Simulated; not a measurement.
# Ru2CuZr, a composed functional: a self-consistent calculation at fixed positions

Program: an electronic-structure code (development build), plane waves with its own PAW datasets. The cell is a known structure type with other elements put in, then strained and with its atoms displaced. It was generated, and needn't be a real material.

## Input

Lengths are in Å, energies in eV and positions fractional. Keys for the starting density, mixing and convergence are left out.

```yaml
crystal:
  lattice:
    - [0.092272, 2.91934, 2.982954]
    - [3.206248, -0.077796, 3.153022]
    - [3.200825, 3.083985, -0.072373]
  atoms:
    - { symbol: Ru, position: [0.711169, 0.783258, 0.755091] }
    - { symbol: Cu, position: [0.500379, 0.509738, 0.485755] }
    - { symbol: Zr, position: [0.195304, 0.253889, 0.282991] }
    - { symbol: Ru, position: [0.943474, 0.01787, 0.010538] }
kpoints:
  mp_grid: { grid: [5, 5, 5], shift: [0.0, 0.0, 0.0] }
magnetization:
  spin_polarized: false
scf:
  occupations: { method: fermi_dirac, width: 0.0498 }
  lower_state_search: "off"
hamiltonian:
  pseudopotentials: { kind: paw }
  xc: { exchange: rpw86, correlation: pbe }
basis:
  ecutwfc: 420
```

## Result

- Free energy: -22718.7906 eV per cell, -5679.6976 eV per atom (its zero depends on the PAW datasets)
- Energy extrapolated to zero smearing: -22718.7706 eV per cell
- Valence electrons: 63
- k-points at the start of the run: 63
- Spin: not polarised

Electrons near each atom are the smooth valence density's integral over a sphere (radii in Å: Ru 1.40, Cu 1.40, Zr 1.40). The spheres may overlap, only waves up to 11 Å⁻¹ are summed, and the values aren't ionic charges.

| Atom | Electrons |
|---|---|
| Ru 1 | 15.22 |
| Cu 2 | 18.92 |
| Zr 3 | 10.35 |
| Ru 4 | 15.40 |

Long-wave Fourier components of the smooth valence density, as its integral over the cell times exp(-iG·r), in electrons:

| h k l | d, Å | Re | Im |
|---|---|---|---|
| 0 1 0 | 3.675 | -2.32 | 3.46 |
| 0 0 1 | 3.669 | -5.58 | 2.01 |
| 1 1 1 | 3.550 | -5.46 | -2.49 |
| 1 0 0 | 3.413 | -5.59 | 7.83 |
| 0 1 1 | 3.155 | 8.91 | 2.48 |
| 1 1 0 | 3.096 | 8.64 | -0.82 |
| 1 0 1 | 3.033 | 8.46 | 1.20 |
| 0 1 -1 | 2.258 | 29.9 | -2.69 |
| 1 2 1 | 2.247 | 29.9 | -1.06 |
| 1 1 2 | 2.220 | 29.5 | 1.60 |
| 1 0 -1 | 2.174 | 27.4 | 5.28 |
| 1 -1 0 | 2.154 | 26.9 | 7.75 |
| 2 1 1 | 2.085 | 26.0 | 6.39 |
| 1 2 0 | 1.921 | -7.35 | -0.39 |

This state isn't known to be the ground state.
